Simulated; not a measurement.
# HoSb, a composed functional: a self-consistent calculation at fixed positions

Program: an electronic-structure code (development build), plane waves with its own PAW datasets. The cell is a known structure type with other elements put in, then strained and with its atoms displaced. It was generated, and needn't be a real material.

## Input

Lengths are in Å, energies in eV and positions fractional. Keys for the starting density, mixing and convergence are left out.

```yaml
crystal:
  lattice:
    - [-0.022092, 3.012961, 3.120153]
    - [3.110671, -0.025893, 3.123953]
    - [3.090164, 2.996254, -0.005385]
  atoms:
    - { symbol: Ho, position: [0.019515, 0.010133, 0.99146] }
    - { symbol: Sb, position: [0.53907, 0.483502, 0.454835] }
kpoints:
  mp_grid: { grid: [5, 5, 5], shift: [0.0, 0.0, 0.5] }
magnetization:
  spin_polarized: true
scf:
  occupations: { method: gaussian, width: 0.1275 }
hamiltonian:
  pseudopotentials: { kind: paw }
  xc:
    exchange: { pbe: { weight: 1.0, kappa: 0.473, mu: 0.2055 } }
    correlation: { pbe: { weight: 1.0, beta: 0.0496 } }
basis:
  ecutwfc: 420
```

## Result

- Free energy: -17771.3660 eV per cell, -8885.6830 eV per atom (its zero depends on the PAW datasets)
- Energy extrapolated to zero smearing: -17771.3509 eV per cell
- Valence electrons: 36
- k-points at the start of the run: 63
- Spin: collinear
- Total spin moment of the cell: about 3.7 μB

Electrons near each atom are the smooth valence density's integral over a sphere (radii in Å: Ho 1.40, Sb 1.40). The spheres may overlap, only waves up to 11 Å⁻¹ are summed, and the values aren't ionic charges. The spin moments are the program's own, from other spheres that don't overlap.

| Atom | Electrons | Spin moment, μB |
|---|---|---|
| Ho 1 | 18.85 | 3.67 |
| Sb 2 | 13.32 | 0.00 |

Long-wave Fourier components of the smooth valence density, as its integral over the cell times exp(-iG·r), in electrons:

| h k l | d, Å | Re | Im |
|---|---|---|---|
| 0 1 0 | 3.580 | 4.80 | -2.02 |
| 1 0 0 | 3.574 | 4.96 | 0.66 |
| 0 0 1 | 3.548 | 5.15 | -2.06 |
| 1 1 1 | 3.540 | 4.73 | -3.42 |
| 1 1 0 | 3.125 | 22.7 | -3.87 |
| 0 1 1 | 3.111 | 22.3 | 3.34 |
| 1 0 1 | 3.017 | 22.4 | -0.58 |
| 1 0 -1 | 2.205 | 15.9 | -5.12 |
| 1 2 1 | 2.204 | 16.5 | -0.45 |
| 1 -1 0 | 2.181 | 16.3 | -2.80 |
| 0 1 -1 | 2.174 | 16.5 | -2.35 |
| 2 1 1 | 2.167 | 16.3 | -3.25 |
| 1 1 2 | 2.151 | 15.9 | 1.81 |
| 1 2 0 | 1.881 | 3.06 | -1.96 |

This state isn't known to be the ground state. An open f shell has many self-consistent states, and a run often ends in a higher one.
